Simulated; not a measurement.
# O8Ta2Lu2, PBEsol with spin-orbit coupling: a self-consistent calculation at fixed positions

Program: an electronic-structure code (development build), plane waves with its own PAW datasets. The cell matches entry 1530904 of the Crystallography Open Database, at 1.029 times its volume per atom.

## Input

Lengths are in Å, energies in eV and positions fractional. Keys for the starting density, mixing and convergence are left out.

```yaml
crystal:
  lattice:
    - [5.290392, 0.0, 0.0]
    - [0.0, 5.476162, 0.0]
    - [-0.541306, 0.0, 5.081937]
  atoms:
    - { symbol: O, position: [0.0995, 0.0844, 0.2505] }
    - { symbol: O, position: [0.4005, 0.0844, 0.7495] }
    - { symbol: O, position: [0.9005, 0.9156, 0.7495] }
    - { symbol: O, position: [0.5995, 0.9156, 0.2505] }
    - { symbol: O, position: [0.5018, 0.433, 0.2704] }
    - { symbol: O, position: [0.9982, 0.433, 0.7296] }
    - { symbol: O, position: [0.4982, 0.567, 0.7296] }
    - { symbol: O, position: [0.0018, 0.567, 0.2704] }
    - { symbol: Ta, position: [0.25, 0.3038, 0.0] }
    - { symbol: Ta, position: [0.75, 0.6962, 0.0] }
    - { symbol: Lu, position: [0.25, 0.7681, 0.5] }
    - { symbol: Lu, position: [0.75, 0.2319, 0.5] }
kpoints:
  mp_grid: { grid: [4, 4, 4], shift: [0.5, 0.5, 0.5] }
magnetization:
  noncollinear: true
  spin_orbit: true
scf:
  occupations: { method: fermi_dirac }
hamiltonian:
  pseudopotentials: { kind: paw_fr }
  xc: pbesol
basis:
  ecutwfc: 420
```

## Result

- Free energy: -53415.6271 eV per cell, -4451.3023 eV per atom (its zero depends on the PAW datasets)
- Energy extrapolated to zero smearing: -53415.6271 eV per cell
- Valence electrons: 124
- k-points at the start of the run: 16
- Spin: spinor wavefunctions, with every site's spin moment under 0.01 μB

Electrons near each atom are the smooth valence density's integral over a sphere (radii in Å: O 0.95, Ta 1.40, Lu 1.40). The spheres may overlap, only waves up to 11 Å⁻¹ are summed, and the values aren't ionic charges.

| Atom | Electrons |
|---|---|
| O 1 | 5.68 |
| O 2 | 5.68 |
| O 3 | 5.68 |
| O 4 | 5.68 |
| O 5 | 5.80 |
| O 6 | 5.80 |
| O 7 | 5.80 |
| O 8 | 5.80 |
| Ta 9 | 11.59 |
| Ta 10 | 11.59 |
| Lu 11 | 23.32 |
| Lu 12 | 23.32 |

Long-wave Fourier components of the smooth valence density, as its integral over the cell times exp(-iG·r), in electrons:

| h k l | d, Å | Re | Im |
|---|---|---|---|
| 0 1 0 | 5.476 | -2.63 | 0.00 |
| 0 0 1 | 5.082 | -26.2 | 0.00 |
| 1 1 0 | 3.794 | 17.2 | 0.00 |
| 1 -1 0 | 3.794 | -17.2 | 0.00 |
| 0 1 1 | 3.725 | -7.19 | 0.00 |
| 0 1 -1 | 3.725 | -7.19 | 0.00 |
| 1 1 -1 | 3.158 | -47.9 | 0.00 |
| 1 -1 -1 | 3.158 | 47.9 | 0.00 |
| 1 1 1 | 2.934 | -45.6 | 0.00 |
| 1 -1 1 | 2.934 | 45.6 | 0.00 |
| 0 2 0 | 2.738 | -21.3 | 0.00 |
| 2 0 0 | 2.630 | -21.2 | 0.00 |
| 0 0 2 | 2.541 | 10.0 | 0.00 |
| 2 0 -1 | 2.444 | 33.3 | 0.00 |

This state isn't known to be the ground state.
